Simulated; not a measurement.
# Tb4Ir4Si4, PBE: a self-consistent calculation at fixed positions

Program: an electronic-structure code (development build), plane waves with its own PAW datasets. The cell is disordered. It was generated, and needn't be a real material.

## Input

Lengths are in Å, energies in eV and positions fractional. Keys for the starting density, mixing and convergence are left out.

```yaml
crystal:
  lattice:
    - [6.175214, 3.711124, -0.963963]
    - [-1.286384, 4.592114, -0.695335]
    - [-0.252535, -0.189168, 6.906761]
  atoms:
    - { symbol: Tb, position: [0.377291, 0.569867, 0.99734] }
    - { symbol: Tb, position: [0.984438, 0.022291, 0.057264] }
    - { symbol: Tb, position: [0.593978, 0.942551, 0.842204] }
    - { symbol: Tb, position: [0.231923, 0.823088, 0.579514] }
    - { symbol: Ir, position: [0.449507, 0.092055, 0.222922] }
    - { symbol: Ir, position: [0.11828, 0.497642, 0.232392] }
    - { symbol: Ir, position: [0.750355, 0.606981, 0.19849] }
    - { symbol: Ir, position: [0.777779, 0.185261, 0.392713] }
    - { symbol: Si, position: [0.044141, 0.420448, 0.851812] }
    - { symbol: Si, position: [0.060432, 0.382146, 0.532982] }
    - { symbol: Si, position: [0.877131, 0.849487, 0.631205] }
    - { symbol: Si, position: [0.499499, 0.301871, 0.558261] }
kpoints:
  mp_grid: { grid: [3, 4, 3], shift: [0.5, 0.0, 0.0] }
magnetization:
  spin_polarized: false
scf:
  occupations: { method: fermi_dirac }
  lower_state_search: "off"
hamiltonian:
  pseudopotentials: { kind: paw }
  xc: pbe
basis:
  ecutwfc: 420
```

## Result

- Free energy: -90039.1716 eV per cell, -7503.2643 eV per atom (its zero depends on the PAW datasets)
- Energy extrapolated to zero smearing: -90037.7570 eV per cell
- Valence electrons: 160
- k-points at the start of the run: 19
- Spin: not polarised

Electrons near each atom are the smooth valence density's integral over a sphere (radii in Å: Tb 1.40, Ir 1.40, Si 1.40). The spheres may overlap, only waves up to 11 Å⁻¹ are summed, and the values aren't ionic charges.

| Atom | Electrons |
|---|---|
| Tb 1 | 17.19 |
| Tb 2 | 17.16 |
| Tb 3 | 17.16 |
| Tb 4 | 17.23 |
| Ir 5 | 16.08 |
| Ir 6 | 16.27 |
| Ir 7 | 15.97 |
| Ir 8 | 16.21 |
| Si 9 | 3.54 |
| Si 10 | 4.01 |
| Si 11 | 3.69 |
| Si 12 | 3.58 |

Long-wave Fourier components of the smooth valence density, as the integral over the cell of the density times exp(-iG·r), in electrons:

| h k l | d, Å | Re | Im |
|---|---|---|---|
| 1 0 0 | 6.912 | -2.91 | -2.23 |
| 0 0 1 | 6.757 | 18.1 | -30.8 |
| 1 0 -1 | 5.210 | -16.6 | 11.4 |
| 0 1 0 | 4.596 | 11.4 | 8.48 |
| 1 0 1 | 4.525 | 0.36 | -10.7 |
| 1 1 0 | 4.383 | 6.32 | 10.5 |
| 1 1 -1 | 4.069 | -9.21 | -5.93 |
| 0 1 -1 | 4.027 | 12.8 | -8.66 |
| 0 1 1 | 3.608 | -20.2 | 22.0 |
| 2 0 0 | 3.456 | -2.42 | -0.48 |
| 1 -1 0 | 3.440 | -18.5 | 15.6 |
| 1 1 1 | 3.381 | -4.91 | 11.8 |
| 0 0 2 | 3.379 | -1.65 | -10.8 |
| 2 0 -1 | 3.268 | 20.0 | 4.92 |

This state isn't known to be the ground state. Spin polarisation was switched off, and a magnetic state may lie much lower.
